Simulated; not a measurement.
# V2O6Mg, a composed functional: a self-consistent calculation at fixed positions

Program: an electronic-structure code (development build), plane waves with its own PAW datasets. The cell matches entry 1522587 of the Crystallography Open Database, at 0.985 times its volume per atom.

## Input

Lengths are in Å, energies in eV and positions fractional. Keys for the starting density, mixing and convergence are left out.

```yaml
crystal:
  lattice:
    - [4.61674988, 1.74241385, 0.0]
    - [4.61674988, -1.74241385, 0.0]
    - [2.48415873, 0.0, -6.22029803]
  atoms:
    - { symbol: V, position: [0.80514, 0.80514, 0.6564] }
    - { symbol: V, position: [0.19486, 0.19486, 0.3436] }
    - { symbol: O, position: [0.9607, 0.9607, 0.7236] }
    - { symbol: O, position: [0.0393, 0.0393, 0.2764] }
    - { symbol: Mg, position: [0.0, 0.0, 0.0] }
    - { symbol: O, position: [0.693, 0.693, 0.4348] }
    - { symbol: O, position: [0.307, 0.307, 0.5652] }
    - { symbol: O, position: [0.6517, 0.6517, 0.8867] }
    - { symbol: O, position: [0.3483, 0.3483, 0.1133] }
kpoints:
  mp_grid: { grid: [6, 6, 3], shift: [0.0, 0.0, 0.0] }
magnetization:
  spin_polarized: false
scf:
  occupations: { method: fermi_dirac }
  lower_state_search: "off"
hamiltonian:
  pseudopotentials: { kind: paw }
  xc: { exchange: pbe, correlation: lda }
basis:
  ecutwfc: 420
```

## Result

- Free energy: -11269.0268 eV per cell, -1252.1141 eV per atom (its zero depends on the PAW datasets)
- Energy extrapolated to zero smearing: -11269.0268 eV per cell
- Valence electrons: 72
- k-points at the start of the run: 34
- Spin: not polarised

Electrons near each atom are the smooth valence density's integral over a sphere (radii in Å: V 1.40, O 0.95, Mg 1.40). The spheres may overlap, only waves up to 11 Å⁻¹ are summed, and the values aren't ionic charges.

| Atom | Electrons |
|---|---|
| V 1 | 14.52 |
| V 2 | 14.52 |
| O 3 | 5.77 |
| O 4 | 5.77 |
| Mg 5 | 9.36 |
| O 6 | 5.82 |
| O 7 | 5.82 |
| O 8 | 5.78 |
| O 9 | 5.78 |

Long-wave Fourier components of the smooth valence density, as its integral over the cell times exp(-iG·r), in electrons:

| h k l | d, Å | Re | Im |
|---|---|---|---|
| 0 0 1 | 6.220 | -7.33 | 0.00 |
| 1 1 1 | 4.367 | 7.87 | 0.00 |
| 1 1 0 | 4.287 | -9.34 | 0.00 |
| 0 1 0 | 3.228 | 13.4 | 0.00 |
| 1 0 0 | 3.228 | 13.4 | 0.00 |
| 1 1 2 | 3.129 | 23.6 | 0.00 |
| 0 0 2 | 3.110 | -0.44 | 0.00 |
| 0 1 1 | 3.045 | -15.1 | 0.00 |
| 1 0 1 | 3.045 | -15.1 | 0.00 |
| 1 1 -1 | 3.042 | 26.6 | 0.00 |
| 0 1 -1 | 2.715 | 17.0 | 0.00 |
| 1 0 -1 | 2.715 | 17.0 | 0.00 |
| 0 1 2 | 2.415 | -3.68 | 0.00 |
| 1 0 2 | 2.415 | -3.68 | 0.00 |

This state isn't known to be the ground state.
